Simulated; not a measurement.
# NdRu3B2, r2SCAN: a self-consistent calculation at fixed positions

Program: an electronic-structure code (development build), plane waves with its own PAW datasets. The cell is a known structure type with other elements put in, at an estimated volume. It was generated, and needn't be a real material.

## Input

Lengths are in Å, energies in eV and positions fractional. Keys for the starting density, mixing and convergence are left out.

```yaml
crystal:
  lattice:
    - [5.65871, 0.0, 0.0]
    - [-2.829355, 4.900592, 0.0]
    - [0.0, 0.0, 3.058762]
  atoms:
    - { symbol: Nd, position: [0.0, 0.0, 0.0] }
    - { symbol: Ru, position: [0.5, 0.0, 0.5] }
    - { symbol: Ru, position: [0.5, 0.5, 0.5] }
    - { symbol: Ru, position: [0.0, 0.5, 0.5] }
    - { symbol: B, position: [0.3333, 0.6667, 0.0] }
    - { symbol: B, position: [0.6666, 0.3333, 0.0] }
kpoints:
  mp_grid: { grid: [4, 4, 6], shift: [0.0, 0.0, 0.5] }
magnetization:
  spin_polarized: false
scf:
  occupations: { method: fermi_dirac }
  lower_state_search: "off"
hamiltonian:
  pseudopotentials: { kind: paw }
  xc: r2scan
basis:
  ecutwfc: 500
```

## Result

- Free energy: -25330.7068 eV per cell, -4221.7845 eV per atom (its zero depends on the PAW datasets)
- Energy extrapolated to zero smearing: -25330.5552 eV per cell
- Valence electrons: 68
- k-points at the start of the run: 21
- Spin: not polarised

Electrons near each atom are the smooth valence density's integral over a sphere (radii in Å: Nd 1.40, Ru 1.40, B 1.15). The spheres may overlap, only waves up to 11 Å⁻¹ are summed, and the values aren't ionic charges.

| Atom | Electrons |
|---|---|
| Nd 1 | 11.57 |
| Ru 2 | 15.35 |
| Ru 3 | 15.35 |
| Ru 4 | 15.35 |
| B 5 | 2.99 |
| B 6 | 2.99 |

Long-wave Fourier components of the smooth valence density, as its integral over the cell times exp(-iG·r), in electrons:

| h k l | d, Å | Re | Im |
|---|---|---|---|
| 0 1 0 | 4.901 | -5.18 | 0.00 |
| 1 0 0 | 4.901 | -5.18 | 0.00 |
| 1 -1 0 | 4.901 | -5.18 | 0.00 |
| 0 0 1 | 3.059 | -20.0 | 0.00 |
| 1 1 0 | 2.829 | -0.84 | 0.00 |
| 1 -2 0 | 2.829 | -0.84 | 0.00 |
| 2 -1 0 | 2.829 | -0.84 | 0.00 |
| 0 1 1 | 2.595 | 12.5 | 0.00 |
| 0 1 -1 | 2.595 | 12.5 | 0.00 |
| 1 0 1 | 2.595 | 12.5 | 0.00 |
| 1 0 -1 | 2.595 | 12.5 | 0.00 |
| 1 -1 1 | 2.595 | 12.5 | 0.00 |
| 1 -1 -1 | 2.595 | 12.5 | 0.00 |
| 0 2 0 | 2.450 | 27.0 | 0.00 |

This state isn't known to be the ground state.
